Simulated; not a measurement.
# Ag8S4, a composed functional: a self-consistent calculation at fixed positions

Program: an electronic-structure code (development build), plane waves with its own PAW datasets. The cell is strained, with displaced atoms. It was generated, and needn't be a real material.

## Input

Lengths are in Å, energies in eV and positions fractional. Keys for the starting density, mixing and convergence are left out.

```yaml
crystal:
  lattice:
    - [4.143652, 0.062334, 0.060797]
    - [0.102098, 6.985584, -0.068547]
    - [-1.162488, -0.095874, 7.707009]
  atoms:
    - { symbol: Ag, position: [0.769292, 0.0165, 0.304931] }
    - { symbol: Ag, position: [0.73963, 0.512993, 0.191186] }
    - { symbol: Ag, position: [0.216097, 0.988144, 0.702497] }
    - { symbol: Ag, position: [0.255025, 0.473371, 0.800161] }
    - { symbol: Ag, position: [0.283842, 0.325723, 0.428264] }
    - { symbol: Ag, position: [0.224555, 0.824312, 0.063776] }
    - { symbol: Ag, position: [0.706585, 0.682645, 0.554092] }
    - { symbol: Ag, position: [0.777837, 0.181072, 0.936662] }
    - { symbol: S, position: [0.36083, 0.237156, 0.140886] }
    - { symbol: S, position: [0.13401, 0.743518, 0.368366] }
    - { symbol: S, position: [0.624329, 0.761092, 0.868656] }
    - { symbol: S, position: [0.864911, 0.249649, 0.630725] }
kpoints:
  mp_grid: { grid: [5, 3, 3], shift: [0.0, 0.0, 0.0] }
magnetization:
  spin_polarized: false
scf:
  occupations: { method: cold, width: 0.1348 }
  lower_state_search: "off"
hamiltonian:
  pseudopotentials: { kind: paw }
  xc: { exchange: pbe, correlation: lda }
basis:
  ecutwfc: 420
```

## Result

- Free energy: -64825.1656 eV per cell, -5402.0971 eV per atom (its zero depends on the PAW datasets)
- Energy extrapolated to zero smearing: -64825.1656 eV per cell
- Valence electrons: 176
- k-points at the start of the run: 23
- Spin: not polarised

Electrons near each atom are the smooth valence density's integral over a sphere (radii in Å: Ag 1.40, S 1.32). The spheres may overlap, only waves up to 11 Å⁻¹ are summed, and the values aren't ionic charges.

| Atom | Electrons |
|---|---|
| Ag 1 | 18.09 |
| Ag 2 | 18.02 |
| Ag 3 | 18.12 |
| Ag 4 | 18.01 |
| Ag 5 | 18.11 |
| Ag 6 | 18.09 |
| Ag 7 | 18.07 |
| Ag 8 | 18.07 |
| S 9 | 5.48 |
| S 10 | 5.46 |
| S 11 | 5.42 |
| S 12 | 5.48 |

Long-wave Fourier components of the smooth valence density, as its integral over the cell times exp(-iG·r), in electrons:

| h k l | d, Å | Re | Im |
|---|---|---|---|
| 0 0 1 | 7.722 | 0.43 | -1.50 |
| 0 1 0 | 6.982 | 0.76 | -1.84 |
| 0 1 -1 | 5.232 | 4.53 | -2.18 |
| 0 1 1 | 5.127 | 6.60 | -0.07 |
| 1 0 0 | 4.105 | 1.24 | -0.27 |
| 0 0 2 | 3.861 | -6.81 | 2.16 |
| 1 0 -1 | 3.845 | -22.2 | -2.20 |
| 1 1 0 | 3.581 | 10.0 | -0.81 |
| 1 -1 0 | 3.499 | 11.0 | 1.60 |
| 0 2 0 | 3.491 | 6.53 | 2.66 |
| 1 0 1 | 3.439 | 26.3 | 1.22 |
| 1 1 -1 | 3.419 | 25.1 | -2.64 |
| 0 1 -2 | 3.408 | -26.8 | 3.24 |
| 0 1 2 | 3.350 | 25.1 | 3.92 |

This state isn't known to be the ground state.
